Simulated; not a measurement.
# ReO6Ca2Cu, RPBE: a self-consistent calculation at fixed positions

Program: an electronic-structure code (development build), plane waves with its own PAW datasets. The cell is a known structure type with other elements put in, at an estimated volume. It was generated, and needn't be a real material.

## Input

Lengths are in Å, energies in eV and positions fractional. Keys for the starting density, mixing and convergence are left out.

```yaml
crystal:
  lattice:
    - [0.0, 5.39500415, 0.0]
    - [5.39500415, 0.0, 0.0]
    - [2.69750258, 2.69750258, -3.87098993]
  atoms:
    - { symbol: Re, position: [0.5, 0.5, 0.0] }
    - { symbol: O, position: [0.257, 0.257, 0.486] }
    - { symbol: O, position: [0.743, 0.743, 0.514] }
    - { symbol: O, position: [0.2238, 0.2934, 0.0] }
    - { symbol: O, position: [0.2934, 0.7762, 0.0] }
    - { symbol: O, position: [0.7762, 0.7066, 0.0] }
    - { symbol: O, position: [0.7066, 0.2238, 0.0] }
    - { symbol: Ca, position: [0.75, 0.25, 0.5] }
    - { symbol: Ca, position: [0.25, 0.75, 0.5] }
    - { symbol: Cu, position: [0.0, 0.0, 0.0] }
kpoints:
  mp_grid: { grid: [4, 4, 5], shift: [0.5, 0.5, 0.0] }
magnetization:
  spin_polarized: false
scf:
  occupations: { method: fermi_dirac }
  lower_state_search: "off"
hamiltonian:
  pseudopotentials: { kind: paw }
  xc: rpbe
basis:
  ecutwfc: 420
```

## Result

- Free energy: -24572.4776 eV per cell, -2457.2478 eV per atom (its zero depends on the PAW datasets)
- Energy extrapolated to zero smearing: -24572.3982 eV per cell
- Valence electrons: 90
- k-points at the start of the run: 40
- Spin: not polarised

Electrons near each atom are the smooth valence density's integral over a sphere (radii in Å: Re 1.40, O 0.95, Ca 1.40, Cu 1.40). The spheres may overlap, only waves up to 11 Å⁻¹ are summed, and the values aren't ionic charges.

| Atom | Electrons |
|---|---|
| Re 1 | 15.30 |
| O 2 | 5.79 |
| O 3 | 5.79 |
| O 4 | 5.81 |
| O 5 | 5.81 |
| O 6 | 5.81 |
| O 7 | 5.81 |
| Ca 8 | 8.37 |
| Ca 9 | 8.37 |
| Cu 10 | 19.35 |

Long-wave Fourier components of the smooth valence density, as its integral over the cell times exp(-iG·r), in electrons:

| h k l | d, Å | Re | Im |
|---|---|---|---|
| 0 1 0 | 4.426 | 4.13 | 0.00 |
| 1 0 0 | 4.426 | 4.13 | 0.00 |
| 0 1 1 | 4.426 | 4.13 | 0.00 |
| 1 0 1 | 4.426 | 4.13 | 0.00 |
| 0 0 1 | 3.871 | 22.8 | 0.00 |
| 1 -1 0 | 3.815 | 21.7 | 0.00 |
| 1 1 1 | 3.815 | 21.7 | 0.00 |
| 1 1 0 | 2.717 | 22.1 | 0.00 |
| 1 1 2 | 2.717 | 22.1 | 0.00 |
| 1 -1 1 | 2.717 | 22.1 | 0.00 |
| 1 -1 -1 | 2.717 | 22.1 | 0.00 |
| 0 2 1 | 2.697 | 24.5 | 0.00 |
| 2 0 1 | 2.697 | 24.5 | 0.00 |
| 0 1 2 | 2.328 | 7.07 | 0.00 |

This state isn't known to be the ground state.
